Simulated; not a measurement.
# Re4Tb, a composed functional: a self-consistent calculation at fixed positions

Program: an electronic-structure code (development build), plane waves with its own PAW datasets. The cell is a crystal's, with a point defect. It was generated, and needn't be a real material.

## Input

Lengths are in Å, energies in eV and positions fractional. Keys for the starting density, mixing and convergence are left out.

```yaml
crystal:
  lattice:
    - [-0.000246, 3.70461, 3.728046]
    - [3.724059, -0.004827, 3.732626]
    - [3.742288, 3.727419, -0.023056]
  atoms:
    - { symbol: Re, position: [0.602993, 0.630656, 0.647644] }
    - { symbol: Re, position: [0.123536, 0.617474, 0.632269] }
    - { symbol: Re, position: [0.621978, 0.629345, 0.098083] }
    - { symbol: Re, position: [0.626776, 0.135843, 0.610851] }
    - { symbol: Tb, position: [0.030444, 0.989871, 0.982506] }
kpoints:
  mp_grid: { grid: [4, 4, 4], shift: [0.5, 0.0, 0.0] }
magnetization:
  spin_polarized: false
scf:
  occupations: { method: fermi_dirac, width: 0.0889 }
hamiltonian:
  pseudopotentials: { kind: paw }
  xc: { exchange: r2scan, correlation: pbe }
basis:
  ecutwfc: 500
```

## Result

- Free energy: -53460.4069 eV per cell, -10692.0814 eV per atom (its zero depends on the PAW datasets)
- Energy extrapolated to zero smearing: -53460.3397 eV per cell
- Valence electrons: 79
- k-points at the start of the run: 32
- Spin: not polarised

Electrons near each atom are the smooth valence density's integral over a sphere (radii in Å: Re 1.40, Tb 1.40). The spheres may overlap, only waves up to 11 Å⁻¹ are summed, and the values aren't ionic charges.

| Atom | Electrons |
|---|---|
| Re 1 | 13.93 |
| Re 2 | 13.87 |
| Re 3 | 13.91 |
| Re 4 | 13.83 |
| Tb 5 | 16.92 |

Long-wave Fourier components of the smooth valence density, as its integral over the cell times exp(-iG·r), in electrons:

| h k l | d, Å | Re | Im |
|---|---|---|---|
| 0 0 1 | 4.333 | 0.89 | 19.3 |
| 0 1 0 | 4.305 | -1.57 | 16.0 |
| 1 0 0 | 4.298 | -2.37 | 11.5 |
| 1 1 1 | 4.298 | 0.70 | -17.4 |
| 1 1 0 | 3.742 | 14.4 | -1.70 |
| 0 1 1 | 3.733 | 9.65 | 2.36 |
| 1 0 1 | 3.718 | 12.4 | -1.24 |
| 1 0 -1 | 2.649 | 9.77 | -1.06 |
| 0 1 -1 | 2.647 | 10.7 | 3.49 |
| 1 1 2 | 2.641 | 10.9 | 0.36 |
| 1 2 1 | 2.636 | 10.4 | 2.81 |
| 1 -1 0 | 2.628 | 9.93 | -1.23 |
| 2 1 1 | 2.628 | 10.1 | -1.66 |
| 1 1 -1 | 2.263 | 14.5 | -12.0 |

This state isn't known to be the ground state.
